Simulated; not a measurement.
# Rb3F6Tm, r2SCAN: a self-consistent calculation at fixed positions

Program: an electronic-structure code (development build), plane waves with its own PAW datasets. The cell is a known structure type with other elements put in, at an estimated volume. It was generated, and needn't be a real material.

## Input

Lengths are in Å, energies in eV and positions fractional. Keys for the starting density, mixing and convergence are left out.

```yaml
crystal:
  lattice:
    - [0.0, 4.75383236, 4.75383236]
    - [4.75383236, 0.0, 4.75383236]
    - [4.75383236, 4.75383236, 0.0]
  atoms:
    - { symbol: Rb, position: [0.25, 0.25, 0.25] }
    - { symbol: Rb, position: [0.75, 0.75, 0.75] }
    - { symbol: Rb, position: [0.5, 0.5, 0.5] }
    - { symbol: F, position: [0.8, 0.2, 0.2] }
    - { symbol: F, position: [0.2, 0.8, 0.2] }
    - { symbol: F, position: [0.2, 0.8, 0.8] }
    - { symbol: F, position: [0.8, 0.2, 0.8] }
    - { symbol: F, position: [0.2, 0.2, 0.8] }
    - { symbol: F, position: [0.8, 0.8, 0.2] }
    - { symbol: Tm, position: [0.0, 0.0, 0.0] }
kpoints:
  mp_grid: { grid: [4, 4, 4], shift: [0.0, 0.0, 0.0] }
magnetization:
  spin_polarized: false
scf:
  occupations: { method: gaussian, width: 0.1278 }
  lower_state_search: standard
hamiltonian:
  pseudopotentials: { kind: paw }
  xc: r2scan
basis:
  ecutwfc: 500
```

## Result

- Free energy: -27626.2959 eV per cell, -2762.6296 eV per atom (its zero depends on the PAW datasets)
- Energy extrapolated to zero smearing: -27626.2243 eV per cell
- Valence electrons: 92
- k-points at the start of the run: 36 (the crystal's symmetry wasn't imposed)
- Spin: not polarised

Electrons near each atom are the smooth valence density's integral over a sphere (radii in Å: Rb 1.40, F 0.96, Tm 1.40). The spheres may overlap, only waves up to 11 Å⁻¹ are summed, and the values aren't ionic charges.

| Atom | Electrons |
|---|---|
| Rb 1 | 7.40 |
| Rb 2 | 7.40 |
| Rb 3 | 7.47 |
| F 4 | 6.82 |
| F 5 | 6.82 |
| F 6 | 6.82 |
| F 7 | 6.82 |
| F 8 | 6.82 |
| F 9 | 6.82 |
| Tm 10 | 22.70 |

Long-wave Fourier components of the smooth valence density, as its integral over the cell times exp(-iG·r), in electrons:

| h k l | d, Å | Re | Im |
|---|---|---|---|
| 0 0 1 | 5.489 | 25.5 | 0.00 |
| 0 1 0 | 5.489 | 25.5 | 0.00 |
| 1 0 0 | 5.489 | 25.5 | 0.00 |
| 1 1 1 | 5.489 | 25.5 | 0.00 |
| 0 1 1 | 4.754 | 28.5 | 0.00 |
| 1 0 1 | 4.754 | 28.5 | 0.00 |
| 1 1 0 | 4.754 | 28.5 | 0.00 |
| 0 1 -1 | 3.361 | 23.7 | 0.00 |
| 1 0 -1 | 3.361 | 23.7 | 0.00 |
| 1 1 2 | 3.361 | 23.7 | 0.00 |
| 1 2 1 | 3.361 | 23.7 | 0.00 |
| 1 -1 0 | 3.361 | 23.7 | 0.00 |
| 2 1 1 | 3.361 | 23.7 | 0.00 |
| 0 1 2 | 2.867 | 9.27 | 0.00 |

This state isn't known to be the ground state.
